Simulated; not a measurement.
# S6P2Tl2, r2SCAN: a self-consistent calculation at fixed positions

Program: an electronic-structure code (development build), plane waves with its own PAW datasets. The cell is disordered. It was generated, and needn't be a real material.

## Input

Lengths are in Å, energies in eV and positions fractional. Keys for the starting density, mixing and convergence are left out.

```yaml
crystal:
  lattice:
    - [7.117938, 0.607956, 0.087842]
    - [0.823292, 6.658412, 0.882404]
    - [1.250834, 0.19644, 5.835273]
  atoms:
    - { symbol: S, position: [0.004217, 0.223308, 0.313379] }
    - { symbol: S, position: [0.288787, 0.783663, 0.41297] }
    - { symbol: P, position: [0.418552, 0.135013, 0.106601] }
    - { symbol: P, position: [0.055135, 0.642158, 0.133283] }
    - { symbol: Tl, position: [0.132186, 0.06121, 0.811201] }
    - { symbol: Tl, position: [0.70098, 0.901148, 0.454541] }
    - { symbol: S, position: [0.714073, 0.276347, 0.733967] }
    - { symbol: S, position: [0.988245, 0.545154, 0.70391] }
    - { symbol: S, position: [0.409301, 0.351395, 0.478006] }
    - { symbol: S, position: [0.620033, 0.731806, 0.999347] }
kpoints:
  mp_grid: { grid: [3, 3, 3], shift: [0.5, 0.5, 0.0] }
magnetization:
  spin_polarized: false
scf:
  occupations: { method: cold, width: 0.0318 }
  lower_state_search: "off"
hamiltonian:
  pseudopotentials: { kind: paw }
  xc: r2scan
basis:
  ecutwfc: 500
```

## Result

- Free energy: -29861.4119 eV per cell, -2986.1412 eV per atom (its zero depends on the PAW datasets)
- Energy extrapolated to zero smearing: -29861.4108 eV per cell
- Valence electrons: 72
- k-points at the start of the run: 14
- Spin: not polarised

Electrons near each atom are the smooth valence density's integral over a sphere (radii in Å: S 1.32, P 1.39, Tl 1.40). The spheres may overlap, only waves up to 11 Å⁻¹ are summed, and the values aren't ionic charges.

| Atom | Electrons |
|---|---|
| S 1 | 4.92 |
| S 2 | 4.89 |
| P 3 | 3.76 |
| P 4 | 3.68 |
| Tl 5 | 11.11 |
| Tl 6 | 11.12 |
| S 7 | 4.87 |
| S 8 | 4.87 |
| S 9 | 4.85 |
| S 10 | 4.86 |

Long-wave Fourier components of the smooth valence density, as the integral over the cell of the density times exp(-iG·r), in electrons:

| h k l | d, Å | Re | Im |
|---|---|---|---|
| 1 0 0 | 6.859 | 4.20 | 0.17 |
| 0 1 0 | 6.550 | 12.1 | -0.22 |
| 0 0 1 | 5.758 | -8.54 | 3.63 |
| 1 1 0 | 5.207 | -6.51 | -3.59 |
| 1 0 1 | 4.899 | 4.19 | 1.41 |
| 0 1 1 | 4.676 | 4.38 | -0.29 |
| 1 1 1 | 4.492 | 7.60 | -5.18 |
| 1 -1 0 | 4.375 | 4.41 | 2.83 |
| 1 0 -1 | 4.043 | 2.46 | -10.9 |
| 0 1 -1 | 4.042 | -7.18 | -2.29 |
| 1 -1 1 | 3.527 | 10.1 | -6.11 |
| 1 -1 -1 | 3.442 | -6.17 | -10.9 |
| 1 1 -1 | 3.439 | -4.97 | -13.1 |
| 2 0 0 | 3.430 | -2.30 | -11.9 |

This state isn't known to be the ground state.
